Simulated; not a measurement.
# P2Mn2K2, a composed functional: a self-consistent calculation at fixed positions

Program: an electronic-structure code (development build), plane waves with its own PAW datasets. The cell is a known structure type with other elements put in, at an estimated volume. It was generated, and needn't be a real material.

## Input

Lengths are in Å, energies in eV and positions fractional. Keys for the starting density, mixing and convergence are left out.

```yaml
crystal:
  lattice:
    - [2.030415, 3.516779, 0.0]
    - [-2.030415, 3.516779, 0.0]
    - [0.0, 0.0, 10.067684]
  atoms:
    - { symbol: P, position: [0.3333, 0.3334, 0.25] }
    - { symbol: P, position: [0.6666, 0.6667, 0.75] }
    - { symbol: Mn, position: [0.3333, 0.3334, 0.75], spin: 4.5 }
    - { symbol: Mn, position: [0.6666, 0.6667, 0.25], spin: 4.5 }
    - { symbol: K, position: [0.0, 0.0, 0.0] }
    - { symbol: K, position: [0.0, 0.0, 0.5] }
kpoints:
  mp_grid: { grid: [3, 3, 1], shift: [0, 0, 0] }
magnetization:
  spin_polarized: true
scf:
  occupations: { method: fermi_dirac }
hamiltonian:
  pseudopotentials: { kind: paw }
  xc:
    exchange: hjs_pbesol
    correlation: pbesol
    exx: { coeff: 0.306, omega: 0.242 }
basis:
  ecutwfc: 420
```

## Result

The hybrid ran on the mesh above. Its free energy and density were then corrected to a 5×5×2 mesh, by adding the change that a PBEsol run showed between the two meshes.

- Free energy: -12301.5072 eV per cell, -2050.2512 eV per atom (its zero depends on the PAW datasets)
- Valence electrons: 58
- k-points at the start of the run: 4
- Spin: collinear
- Total spin moment of the cell: about 9.6 μB

Electrons near each atom are the smooth valence density's integral over a sphere (radii in Å: P 1.39, Mn 1.40, K 1.40). The spheres may overlap, only waves up to 11 Å⁻¹ are summed, and the values aren't ionic charges. The spin moments are the program's own, from other spheres that don't overlap.

| Atom | Electrons | Spin moment, μB |
|---|---|---|
| P 1 | 4.75 | -0.01 |
| P 2 | 4.75 | -0.01 |
| Mn 3 | 14.26 | 4.16 |
| Mn 4 | 14.26 | 4.16 |
| K 5 | 7.87 | 0.03 |
| K 6 | 7.87 | 0.03 |

Long-wave Fourier components of the smooth valence density, as the integral over the cell of the density times exp(-iG·r), in electrons:

| h k l | d, Å | Re | Im |
|---|---|---|---|
| 0 0 2 | 5.034 | -19.2 | 0.00 |
| 0 1 0 | 3.517 | -2.19 | 0.00 |
| 1 0 0 | 3.517 | -2.19 | 0.00 |
| 1 1 0 | 3.517 | -2.18 | 0.00 |
| 0 1 1 | 3.320 | 14.8 | 0.00 |
| 0 1 -1 | 3.320 | -14.8 | 0.00 |
| 1 0 1 | 3.320 | 14.8 | 0.00 |
| 1 0 -1 | 3.320 | -14.8 | 0.00 |
| 1 1 1 | 3.320 | -14.8 | 0.00 |
| 1 1 -1 | 3.320 | 14.8 | 0.00 |
| 0 1 2 | 2.883 | 21.5 | 0.00 |
| 0 1 -2 | 2.883 | 21.5 | 0.00 |
| 1 0 2 | 2.883 | 21.5 | 0.00 |
| 1 0 -2 | 2.883 | 21.5 | 0.00 |

This state isn't known to be the ground state. The atoms' spin moments are those before the correction to the finer mesh.
